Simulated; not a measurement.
# Pr4Co3Si2C2, PBE: a self-consistent calculation at fixed positions

Program: an electronic-structure code (development build), plane waves with its own PAW datasets. The cell is a crystal's, with a point defect. It was generated, and needn't be a real material.

## Input

Lengths are in Å, energies in eV and positions fractional. Keys for the starting density, mixing and convergence are left out.

```yaml
crystal:
  lattice:
    - [-2.02612, 3.009148, 4.451691]
    - [8.138147, -0.055002, 0.052355]
    - [1.984166, 3.077447, -4.516769]
  atoms:
    - { symbol: Pr, position: [0.332195, 0.416105, 0.750179] }
    - { symbol: Pr, position: [0.314614, 0.892486, 0.668757] }
    - { symbol: Pr, position: [0.672125, 0.096884, 0.343746] }
    - { symbol: Pr, position: [0.645482, 0.621035, 0.282093] }
    - { symbol: Co, position: [0.80972, 0.244016, 0.802583] }
    - { symbol: Co, position: [0.222829, 0.235433, 0.204574] }
    - { symbol: Co, position: [0.166485, 0.744792, 0.227935] }
    - { symbol: Si, position: [0.994865, 0.980406, 0.028235] }
    - { symbol: Si, position: [0.003507, 0.494872, 0.02078] }
    - { symbol: C, position: [0.509343, 0.245361, 0.505072] }
    - { symbol: C, position: [0.500149, 0.766402, 0.505582] }
kpoints:
  mp_grid: { grid: [4, 3, 4], shift: [0.0, 0.5, 0.0] }
magnetization:
  spin_polarized: false
scf:
  occupations: { method: fermi_dirac }
  lower_state_search: "off"
hamiltonian:
  pseudopotentials: { kind: paw }
  xc: pbe
basis:
  ecutwfc: 420
```

## Result

- Free energy: -44890.5959 eV per cell, -4080.9633 eV per atom (its zero depends on the PAW datasets)
- Energy extrapolated to zero smearing: -44889.7514 eV per cell
- Valence electrons: 119
- k-points at the start of the run: 26
- Spin: not polarised

Electrons near each atom are the smooth valence density's integral over a sphere (radii in Å: Pr 1.40, Co 1.39, Si 1.40, C 1.06). The spheres may overlap, only waves up to 11 Å⁻¹ are summed, and the values aren't ionic charges.

| Atom | Electrons |
|---|---|
| Pr 1 | 10.41 |
| Pr 2 | 10.51 |
| Pr 3 | 10.51 |
| Pr 4 | 10.44 |
| Co 5 | 17.10 |
| Co 6 | 17.26 |
| Co 7 | 17.12 |
| Si 8 | 3.44 |
| Si 9 | 3.23 |
| C 10 | 3.93 |
| C 11 | 3.72 |

Long-wave Fourier components of the smooth valence density, as its integral over the cell times exp(-iG·r), in electrons:

| h k l | d, Å | Re | Im |
|---|---|---|---|
| 0 1 0 | 7.449 | 2.15 | -13.1 |
| 0 0 1 | 5.090 | -1.89 | -15.3 |
| 1 0 0 | 4.991 | -4.10 | -14.8 |
| 1 -1 -1 | 4.797 | 15.7 | 16.9 |
| 1 -1 0 | 4.703 | -11.9 | 3.06 |
| 0 1 1 | 4.686 | 9.86 | -9.71 |
| 1 0 -1 | 4.496 | 32.0 | 0.93 |
| 0 1 -1 | 3.843 | -20.2 | -5.84 |
| 1 1 0 | 3.750 | 13.2 | -0.33 |
| 0 2 0 | 3.725 | -35.6 | -4.15 |
| 1 -2 -1 | 3.689 | -27.7 | 3.28 |
| 1 -2 0 | 3.403 | -28.3 | 9.66 |
| 0 2 1 | 3.361 | -28.5 | 15.3 |
| 1 1 -1 | 3.305 | -4.79 | -14.6 |

This state isn't known to be the ground state.
